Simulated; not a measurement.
# Rb2Te6W, a composed functional: a self-consistent calculation at fixed positions

Program: an electronic-structure code (development build), plane waves with its own PAW datasets. The cell is a known structure type with other elements put in, at an estimated volume. It was generated, and needn't be a real material.

## Input

Lengths are in Å, energies in eV and positions fractional. Keys for the starting density, mixing and convergence are left out.

```yaml
crystal:
  lattice:
    - [0.0, 5.27141359, 5.27141359]
    - [5.27141359, 0.0, 5.27141359]
    - [5.27141359, 5.27141359, 0.0]
  atoms:
    - { symbol: Rb, position: [0.25, 0.25, 0.25] }
    - { symbol: Rb, position: [0.75, 0.75, 0.75] }
    - { symbol: Te, position: [0.75979, 0.24021, 0.24021] }
    - { symbol: Te, position: [0.24021, 0.75979, 0.24021] }
    - { symbol: Te, position: [0.24021, 0.75979, 0.75979] }
    - { symbol: Te, position: [0.75979, 0.24021, 0.75979] }
    - { symbol: Te, position: [0.24021, 0.24021, 0.75979] }
    - { symbol: Te, position: [0.75979, 0.75979, 0.24021] }
    - { symbol: W, position: [0.0, 0.0, 0.0] }
kpoints:
  mp_grid: { grid: [3, 3, 3], shift: [0.0, 0.0, 0.0] }
magnetization:
  spin_polarized: false
scf:
  occupations: { method: fermi_dirac }
  lower_state_search: "off"
hamiltonian:
  pseudopotentials: { kind: paw }
  xc: { exchange: { rpbe: 0.73, pbe: 0.27 }, correlation: lyp }
basis:
  ecutwfc: 420
```

## Result

- Free energy: -58818.5037 eV per cell, -6535.3893 eV per atom (its zero depends on the PAW datasets)
- Energy extrapolated to zero smearing: -58818.3277 eV per cell
- Valence electrons: 128
- k-points at the start of the run: 4
- Spin: not polarised

Electrons near each atom are the smooth valence density's integral over a sphere (radii in Å: Rb 1.40, Te 1.40, W 1.40). The spheres may overlap, only waves up to 11 Å⁻¹ are summed, and the values aren't ionic charges.

| Atom | Electrons |
|---|---|
| Rb 1 | 7.47 |
| Rb 2 | 7.47 |
| Te 3 | 14.17 |
| Te 4 | 14.17 |
| Te 5 | 14.17 |
| Te 6 | 14.17 |
| Te 7 | 14.17 |
| Te 8 | 14.17 |
| W 9 | 12.91 |

Long-wave Fourier components of the smooth valence density, as its integral over the cell times exp(-iG·r), in electrons:

| h k l | d, Å | Re | Im |
|---|---|---|---|
| 0 0 1 | 6.087 | 16.8 | 0.00 |
| 0 1 0 | 6.087 | 16.8 | 0.00 |
| 1 0 0 | 6.087 | 16.8 | 0.00 |
| 1 1 1 | 6.087 | 16.8 | 0.00 |
| 0 1 1 | 5.271 | 24.3 | 0.00 |
| 1 0 1 | 5.271 | 24.3 | 0.00 |
| 1 1 0 | 5.271 | 24.3 | 0.00 |
| 0 1 -1 | 3.728 | -2.37 | 0.00 |
| 1 0 -1 | 3.728 | -2.37 | 0.00 |
| 1 1 2 | 3.728 | -2.37 | 0.00 |
| 1 -1 0 | 3.728 | -2.37 | 0.00 |
| 1 2 1 | 3.728 | -2.37 | 0.00 |
| 2 1 1 | 3.728 | -2.37 | 0.00 |
| 0 1 2 | 3.179 | 6.69 | 0.00 |

This state isn't known to be the ground state.
